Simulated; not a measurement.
# Hg2Cs4S4, PBE: a self-consistent calculation at fixed positions

Program: an electronic-structure code (development build), plane waves with its own PAW datasets. The cell is a known structure type with other elements put in, then strained and with its atoms displaced. It was generated, and needn't be a real material.

## Input

Lengths are in Å, energies in eV and positions fractional. Keys for the starting density, mixing and convergence are left out.

```yaml
crystal:
  lattice:
    - [7.649056, -0.104954, 0.002811]
    - [-0.132462, 10.239264, -0.146354]
    - [0.001618, -0.066746, 4.744968]
  atoms:
    - { symbol: Hg, position: [0.4973, 0.498209, 0.017456] }
    - { symbol: Hg, position: [0.000786, 0.989203, 0.015241] }
    - { symbol: Cs, position: [0.397653, 0.841383, 0.502842] }
    - { symbol: Cs, position: [0.602852, 0.173754, 0.504081] }
    - { symbol: Cs, position: [0.901999, 0.667309, 0.508596] }
    - { symbol: Cs, position: [0.101484, 0.329129, 0.504194] }
    - { symbol: S, position: [0.224182, 0.598393, 0.000128] }
    - { symbol: S, position: [0.769857, 0.400184, 0.000904] }
    - { symbol: S, position: [0.715007, 0.895534, 0.985569] }
    - { symbol: S, position: [0.28163, 0.094737, 0.976339] }
kpoints:
  mp_grid: { grid: [3, 2, 4], shift: [0.0, 0.0, 0.5] }
magnetization:
  spin_polarized: false
scf:
  occupations: { method: fermi_dirac, width: 0.0577 }
  lower_state_search: "off"
hamiltonian:
  pseudopotentials: { kind: paw }
  xc: pbe
basis:
  ecutwfc: 420
```

## Result

- Free energy: -53926.7064 eV per cell, -5392.6706 eV per atom (its zero depends on the PAW datasets)
- Energy extrapolated to zero smearing: -53926.7064 eV per cell
- Valence electrons: 100
- k-points at the start of the run: 12
- Spin: not polarised

Electrons near each atom are the smooth valence density's integral over a sphere (radii in Å: Hg 1.40, Cs 1.40, S 1.32). The spheres may overlap, only waves up to 11 Å⁻¹ are summed, and the values aren't ionic charges.

| Atom | Electrons |
|---|---|
| Hg 1 | 18.69 |
| Hg 2 | 18.65 |
| Cs 3 | 6.70 |
| Cs 4 | 6.70 |
| Cs 5 | 6.69 |
| Cs 6 | 6.69 |
| S 7 | 5.28 |
| S 8 | 5.30 |
| S 9 | 5.27 |
| S 10 | 5.26 |

Long-wave Fourier components of the smooth valence density, as its integral over the cell times exp(-iG·r), in electrons:

| h k l | d, Å | Re | Im |
|---|---|---|---|
| 0 1 0 | 10.233 | 0.18 | 0.87 |
| 1 0 0 | 7.647 | -0.57 | -0.52 |
| 1 -1 0 | 6.205 | 21.4 | -1.97 |
| 1 1 0 | 6.049 | 21.6 | 1.30 |
| 0 2 0 | 5.117 | 27.3 | 3.25 |
| 0 0 1 | 4.744 | 28.1 | -1.63 |
| 0 1 -1 | 4.351 | -0.36 | 0.39 |
| 1 -2 0 | 4.306 | 4.86 | -2.19 |
| 0 1 1 | 4.258 | -0.15 | 2.29 |
| 1 2 0 | 4.201 | -5.99 | -0.27 |
| 1 0 1 | 4.031 | -0.46 | -0.05 |
| 1 0 -1 | 4.031 | -0.68 | -0.39 |
| 2 0 0 | 3.824 | 20.2 | -0.14 |
| 1 -1 1 | 3.800 | 34.3 | -3.44 |

This state isn't known to be the ground state.
